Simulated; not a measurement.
# YbS2Ru, BLYP: a self-consistent calculation at fixed positions

Program: an electronic-structure code (development build), plane waves with its own PAW datasets. The cell is a known structure type with other elements put in, at an estimated volume. It was generated, and needn't be a real material.

## Input

Lengths are in Å, energies in eV and positions fractional. Keys for the starting density, mixing and convergence are left out.

```yaml
crystal:
  lattice:
    - [1.821638, 3.155166, 0.0]
    - [-1.821638, 3.155166, 0.0]
    - [0.0, -2.103444, 6.872021]
  atoms:
    - { symbol: Yb, position: [0.5, 0.5, 0.5] }
    - { symbol: S, position: [0.2309, 0.2309, 0.6927] }
    - { symbol: S, position: [0.7691, 0.7691, 0.3073] }
    - { symbol: Ru, position: [0.0, 0.0, 0.0] }
kpoints:
  mp_grid: { grid: [6, 6, 3], shift: [0.0, 0.0, 0.5] }
magnetization:
  spin_polarized: false
scf:
  occupations: { method: fermi_dirac }
  lower_state_search: "off"
hamiltonian:
  pseudopotentials: { kind: paw }
  xc: blyp
basis:
  ecutwfc: 420
```

## Result

- Free energy: -21524.2956 eV per cell, -5381.0739 eV per atom (its zero depends on the PAW datasets)
- Energy extrapolated to zero smearing: -21524.1655 eV per cell
- Valence electrons: 52
- k-points at the start of the run: 34
- Spin: not polarised

Electrons near each atom are the smooth valence density's integral over a sphere (radii in Å: Yb 1.40, S 1.32, Ru 1.40). The spheres may overlap, only waves up to 11 Å⁻¹ are summed, and the values aren't ionic charges.

| Atom | Electrons |
|---|---|
| Yb 1 | 22.54 |
| S 2 | 5.52 |
| S 3 | 5.52 |
| Ru 4 | 14.49 |

Long-wave Fourier components of the smooth valence density, as its integral over the cell times exp(-iG·r), in electrons:

| h k l | d, Å | Re | Im |
|---|---|---|---|
| 0 0 1 | 6.872 | -11.2 | 0.00 |
| 0 0 2 | 3.436 | 23.6 | 0.00 |
| 0 1 0 | 3.119 | -6.18 | 0.00 |
| 1 1 -1 | 3.119 | -6.17 | 0.00 |
| 1 0 0 | 3.119 | -6.18 | 0.00 |
| 0 1 -1 | 3.017 | 20.9 | 0.00 |
| 1 0 -1 | 3.017 | 20.9 | 0.00 |
| 1 1 0 | 3.017 | 20.9 | 0.00 |
| 1 1 -2 | 2.691 | 27.8 | 0.00 |
| 0 1 1 | 2.691 | 27.8 | 0.00 |
| 1 0 1 | 2.691 | 27.8 | 0.00 |
| 0 1 -2 | 2.506 | -4.36 | 0.00 |
| 1 1 1 | 2.506 | -4.36 | 0.00 |
| 1 0 -2 | 2.506 | -4.36 | 0.00 |

This state isn't known to be the ground state.
